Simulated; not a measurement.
# KCrF6Cs2Ca2In4, PBE: a self-consistent calculation at fixed positions

Program: an electronic-structure code (development build), plane waves with its own PAW datasets. The cell is a stack of two films. It was generated, and needn't be a real material.

## Input

Lengths are in Å, energies in eV and positions fractional. Keys for the starting density, mixing and convergence are left out.

```yaml
crystal:
  lattice:
    - [6.461478, 0.016161, -0.003881]
    - [3.216743, -5.595047, -0.003174]
    - [-0.006863, 0.00252, 11.433015]
  atoms:
    - { symbol: K, position: [0.708768, 0.833462, 0.050845] }
    - { symbol: Cr, position: [0.386199, 0.480286, 0.299516] }
    - { symbol: F, position: [0.245698, 0.779452, 0.382001] }
    - { symbol: F, position: [0.503659, 0.680795, 0.208103] }
    - { symbol: F, position: [0.529122, 0.22851, 0.202772] }
    - { symbol: F, position: [0.246467, 0.371894, 0.381497] }
    - { symbol: F, position: [0.63783, 0.391989, 0.37956] }
    - { symbol: F, position: [0.107743, 0.678145, 0.16928] }
    - { symbol: Cs, position: [0.713173, 0.860624, 0.406264] }
    - { symbol: Cs, position: [0.06401, 0.189501, 0.17995] }
    - { symbol: Ca, position: [0.640147, 0.021043, 0.694646] }
    - { symbol: Ca, position: [0.270101, 0.707406, 0.594182] }
    - { symbol: In, position: [0.151158, 0.463469, 0.884963] }
    - { symbol: In, position: [0.142988, 0.010374, 0.873043] }
    - { symbol: In, position: [0.952501, 0.381087, 0.637923] }
    - { symbol: In, position: [0.639855, 0.526795, 0.859248] }
kpoints:
  mp_grid: { grid: [3, 3, 2], shift: [0.5, 0.0, 0.5] }
magnetization:
  spin_polarized: false
scf:
  occupations: { method: fermi_dirac }
  lower_state_search: "off"
hamiltonian:
  pseudopotentials: { kind: paw }
  xc: pbe
basis:
  ecutwfc: 420
```

## Result

- Free energy: -47138.9839 eV per cell, -2946.1865 eV per atom (its zero depends on the PAW datasets)
- Energy extrapolated to zero smearing: -47138.7055 eV per cell
- Valence electrons: 155
- k-points at the start of the run: 9
- Spin: not polarised

Electrons near each atom are the smooth valence density's integral over a sphere (radii in Å: K 1.40, Cr 1.40, F 0.96, Cs 1.40, Ca 1.40, In 1.40). The spheres may overlap, only waves up to 11 Å⁻¹ are summed, and the values aren't ionic charges.

| Atom | Electrons |
|---|---|
| K 1 | 7.87 |
| Cr 2 | 15.43 |
| F 3 | 6.71 |
| F 4 | 6.68 |
| F 5 | 6.73 |
| F 6 | 6.78 |
| F 7 | 6.76 |
| F 8 | 6.65 |
| Cs 9 | 6.70 |
| Cs 10 | 6.69 |
| Ca 11 | 8.31 |
| Ca 12 | 8.30 |
| In 13 | 11.37 |
| In 14 | 11.37 |
| In 15 | 11.37 |
| In 16 | 11.40 |

Long-wave Fourier components of the smooth valence density, as its integral over the cell times exp(-iG·r), in electrons:

| h k l | d, Å | Re | Im |
|---|---|---|---|
| 0 0 1 | 11.433 | -0.51 | -10.6 |
| 0 0 2 | 5.716 | -24.9 | 19.6 |
| 1 0 0 | 5.610 | -8.00 | -15.7 |
| 0 1 0 | 5.603 | -28.0 | 4.77 |
| 1 1 0 | 5.585 | 9.62 | 3.72 |
| 1 0 -1 | 5.038 | 17.1 | -18.8 |
| 1 0 1 | 5.035 | -3.38 | 24.2 |
| 0 1 -1 | 5.032 | 1.90 | -6.67 |
| 0 1 1 | 5.030 | 10.3 | 10.9 |
| 1 1 -1 | 5.021 | -30.0 | 4.98 |
| 1 1 1 | 5.016 | 12.5 | -19.8 |
| 1 0 -2 | 4.005 | -1.46 | 13.9 |
| 0 1 -2 | 4.002 | 5.12 | 26.1 |
| 1 0 2 | 4.002 | 27.7 | -4.79 |

This state isn't known to be the ground state.
